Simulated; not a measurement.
# Tl2CdSnBa4, r2SCAN: a self-consistent calculation at fixed positions

Program: an electronic-structure code (development build), plane waves with its own PAW datasets. The cell is a known structure type with other elements put in, at an estimated volume. It was generated, and needn't be a real material.

## Input

Lengths are in Å, energies in eV and positions fractional. Keys for the starting density, mixing and convergence are left out.

```yaml
crystal:
  lattice:
    - [-4.285572, 4.285572, 3.671145]
    - [4.285572, -4.285572, 3.671145]
    - [4.285572, 4.285572, -3.671145]
  atoms:
    - { symbol: Tl, position: [0.5, 0.0, 0.5] }
    - { symbol: Tl, position: [0.0, 0.5, 0.5] }
    - { symbol: Cd, position: [0.5, 0.5, 0.0] }
    - { symbol: Sn, position: [0.0, 0.0, 0.0] }
    - { symbol: Ba, position: [0.42166, 0.42166, 0.36418] }
    - { symbol: Ba, position: [0.57834, 0.94252, 0.0] }
    - { symbol: Ba, position: [0.05748, 0.05748, 0.63582] }
    - { symbol: Ba, position: [0.94252, 0.57834, 0.0] }
kpoints:
  mp_grid: { grid: [3, 3, 3], shift: [0.5, 0.5, 0.5] }
magnetization:
  spin_polarized: false
scf:
  occupations: { method: gaussian, width: 0.0683 }
  lower_state_search: "off"
hamiltonian:
  pseudopotentials: { kind: paw }
  xc: r2scan
basis:
  ecutwfc: 500
```

## Result

- Free energy: -61080.6545 eV per cell, -7635.0818 eV per atom (its zero depends on the PAW datasets)
- Energy extrapolated to zero smearing: -61080.6430 eV per cell
- Valence electrons: 100
- k-points at the start of the run: 6
- Spin: not polarised

Electrons near each atom are the smooth valence density's integral over a sphere (radii in Å: Tl 1.40, Cd 1.40, Sn 1.40, Ba 1.40). The spheres may overlap, only waves up to 11 Å⁻¹ are summed, and the values aren't ionic charges.

| Atom | Electrons |
|---|---|
| Tl 1 | 11.31 |
| Tl 2 | 11.31 |
| Cd 3 | 18.94 |
| Sn 4 | 12.66 |
| Ba 5 | 7.50 |
| Ba 6 | 7.50 |
| Ba 7 | 7.50 |
| Ba 8 | 7.50 |

Long-wave Fourier components of the smooth valence density, as its integral over the cell times exp(-iG·r), in electrons:

| h k l | d, Å | Re | Im |
|---|---|---|---|
| 0 0 1 | 6.061 | 13.3 | 0.00 |
| 1 -1 0 | 6.061 | 13.3 | 0.00 |
| 0 1 0 | 5.576 | -5.01 | 0.00 |
| 0 1 -1 | 5.576 | -5.01 | 0.00 |
| 1 0 0 | 5.576 | -5.01 | 0.00 |
| 1 0 -1 | 5.576 | -5.01 | 0.00 |
| 1 -1 1 | 4.286 | 30.9 | 0.00 |
| 1 -1 -1 | 4.286 | 30.9 | 0.00 |
| 1 1 -1 | 3.671 | 23.0 | 0.00 |
| 0 1 1 | 3.398 | -5.66 | 11.4 |
| 0 1 -2 | 3.398 | -5.66 | 11.4 |
| 1 0 1 | 3.398 | -5.66 | 11.4 |
| 1 0 -2 | 3.398 | -5.66 | 11.4 |
| 1 -2 0 | 3.398 | -5.66 | 11.4 |

This state isn't known to be the ground state.
